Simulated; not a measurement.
# RhK4As2, r2SCAN: a self-consistent calculation at fixed positions

Program: an electronic-structure code (development build), plane waves with its own PAW datasets. The cell is a known structure type with other elements put in, at an estimated volume. It was generated, and needn't be a real material.

## Input

Lengths are in Å, energies in eV and positions fractional. Keys for the starting density, mixing and convergence are left out.

```yaml
crystal:
  lattice:
    - [2.87222258, 4.97483445, 0.0]
    - [-2.87222258, 4.97483445, 0.0]
    - [0.0, -3.31655329, 8.69650343]
  atoms:
    - { symbol: Rh, position: [0.0, 0.0, 0.0] }
    - { symbol: K, position: [0.37615, 0.37615, 0.12845] }
    - { symbol: K, position: [0.62385, 0.62385, 0.87155] }
    - { symbol: As, position: [0.07985, 0.07985, 0.23955] }
    - { symbol: As, position: [0.92015, 0.92015, 0.76045] }
    - { symbol: K, position: [0.20833, 0.20833, 0.62499] }
    - { symbol: K, position: [0.79167, 0.79167, 0.37501] }
kpoints:
  mp_grid: { grid: [4, 4, 2], shift: [0.5, 0.5, 0.0] }
magnetization:
  spin_polarized: false
scf:
  occupations: { method: fermi_dirac, width: 0.0173 }
  lower_state_search: "off"
hamiltonian:
  pseudopotentials: { kind: paw }
  xc: r2scan
basis:
  ecutwfc: 500
```

## Result

- Free energy: -22315.8479 eV per cell, -3187.9783 eV per atom (its zero depends on the PAW datasets)
- Energy extrapolated to zero smearing: -22315.8444 eV per cell
- Valence electrons: 83
- k-points at the start of the run: 12
- Spin: not polarised

Electrons near each atom are the smooth valence density's integral over a sphere (radii in Å: Rh 1.40, K 1.40, As 1.40). The spheres may overlap, only waves up to 11 Å⁻¹ are summed, and the values aren't ionic charges.

| Atom | Electrons |
|---|---|
| Rh 1 | 16.78 |
| K 2 | 7.84 |
| K 3 | 7.84 |
| As 4 | 14.45 |
| As 5 | 14.45 |
| K 6 | 7.83 |
| K 7 | 7.83 |

Long-wave Fourier components of the smooth valence density, as its integral over the cell times exp(-iG·r), in electrons:

| h k l | d, Å | Re | Im |
|---|---|---|---|
| 0 0 1 | 8.697 | 17.8 | 0.00 |
| 0 1 0 | 4.887 | 30.6 | 0.00 |
| 1 0 0 | 4.887 | 30.6 | 0.00 |
| 1 1 -1 | 4.887 | 30.6 | 0.00 |
| 0 1 -1 | 4.648 | 16.1 | 0.00 |
| 1 0 -1 | 4.648 | 16.1 | 0.00 |
| 1 1 0 | 4.648 | 16.1 | 0.00 |
| 0 0 2 | 4.348 | -11.2 | 0.00 |
| 1 0 1 | 3.956 | -3.37 | 0.00 |
| 0 1 1 | 3.956 | -3.37 | 0.00 |
| 1 1 -2 | 3.956 | -3.36 | 0.00 |
| 0 1 -2 | 3.601 | 13.8 | 0.00 |
| 1 0 -2 | 3.601 | 13.8 | 0.00 |
| 1 1 1 | 3.601 | 13.8 | 0.00 |

This state isn't known to be the ground state.
